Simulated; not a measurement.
# YGa4NbTi, PBE: a self-consistent calculation at fixed positions

Program: an electronic-structure code (development build), plane waves with its own PAW datasets. The cell is a crystal's, with a point defect. It was generated, and needn't be a real material.

## Input

Lengths are in Å, energies in eV and positions fractional. Keys for the starting density, mixing and convergence are left out.

```yaml
crystal:
  lattice:
    - [-3.420244, 3.401728, 2.795866]
    - [3.44497, -3.376581, 2.79535]
    - [3.415326, 3.371663, -2.765088]
  atoms:
    - { symbol: "Y", position: [0.998032, 0.995793, 0.988585] }
    - { symbol: Ga, position: [0.296712, 0.296279, 0.59886] }
    - { symbol: Ga, position: [0.29134, 0.691972, 0.997108] }
    - { symbol: Ga, position: [0.694146, 0.692524, 0.399971] }
    - { symbol: Ga, position: [0.699559, 0.299967, 0.99721] }
    - { symbol: Nb, position: [0.747385, 0.25434, 0.498922] }
    - { symbol: Ti, position: [0.247847, 0.744268, 0.498223] }
kpoints:
  mp_grid: { grid: [4, 4, 4], shift: [0.0, 0.0, 0.0] }
magnetization:
  spin_polarized: false
scf:
  occupations: { method: fermi_dirac }
  lower_state_search: "off"
hamiltonian:
  pseudopotentials: { kind: paw }
  xc: pbe
basis:
  ecutwfc: 420
```

## Result

- Free energy: -26036.2930 eV per cell, -3719.4704 eV per atom (its zero depends on the PAW datasets)
- Energy extrapolated to zero smearing: -26036.2164 eV per cell
- Valence electrons: 88
- k-points at the start of the run: 36
- Spin: not polarised

Electrons near each atom are the smooth valence density's integral over a sphere (radii in Å: Y 1.40, Ga 1.40, Nb 1.40, Ti 1.40). The spheres may overlap, only waves up to 11 Å⁻¹ are summed, and the values aren't ionic charges.

| Atom | Electrons |
|---|---|
| Y 1 | 8.82 |
| Ga 2 | 12.12 |
| Ga 3 | 12.12 |
| Ga 4 | 12.13 |
| Ga 5 | 12.13 |
| Nb 6 | 11.30 |
| Ti 7 | 10.85 |

Long-wave Fourier components of the smooth valence density, as its integral over the cell times exp(-iG·r), in electrons:

| h k l | d, Å | Re | Im |
|---|---|---|---|
| 1 -1 0 | 4.823 | -7.50 | -0.53 |
| 0 0 1 | 4.816 | -7.57 | 0.73 |
| 0 1 0 | 4.353 | -7.16 | -0.34 |
| 1 0 0 | 4.331 | -5.48 | -0.17 |
| 1 0 -1 | 4.315 | -5.00 | -0.77 |
| 0 1 -1 | 4.293 | -5.46 | -0.50 |
| 1 -1 -1 | 3.430 | -9.71 | -0.11 |
| 1 -1 1 | 3.387 | -9.85 | 0.36 |
| 1 1 -1 | 2.795 | 26.9 | 1.38 |
| 0 1 1 | 2.697 | 13.1 | 0.03 |
| 1 -2 0 | 2.690 | 13.8 | 0.46 |
| 2 -1 -1 | 2.681 | 12.4 | -0.97 |
| 1 0 1 | 2.681 | 13.4 | 1.33 |
| 2 -1 0 | 2.674 | 13.0 | 1.05 |

This state isn't known to be the ground state.
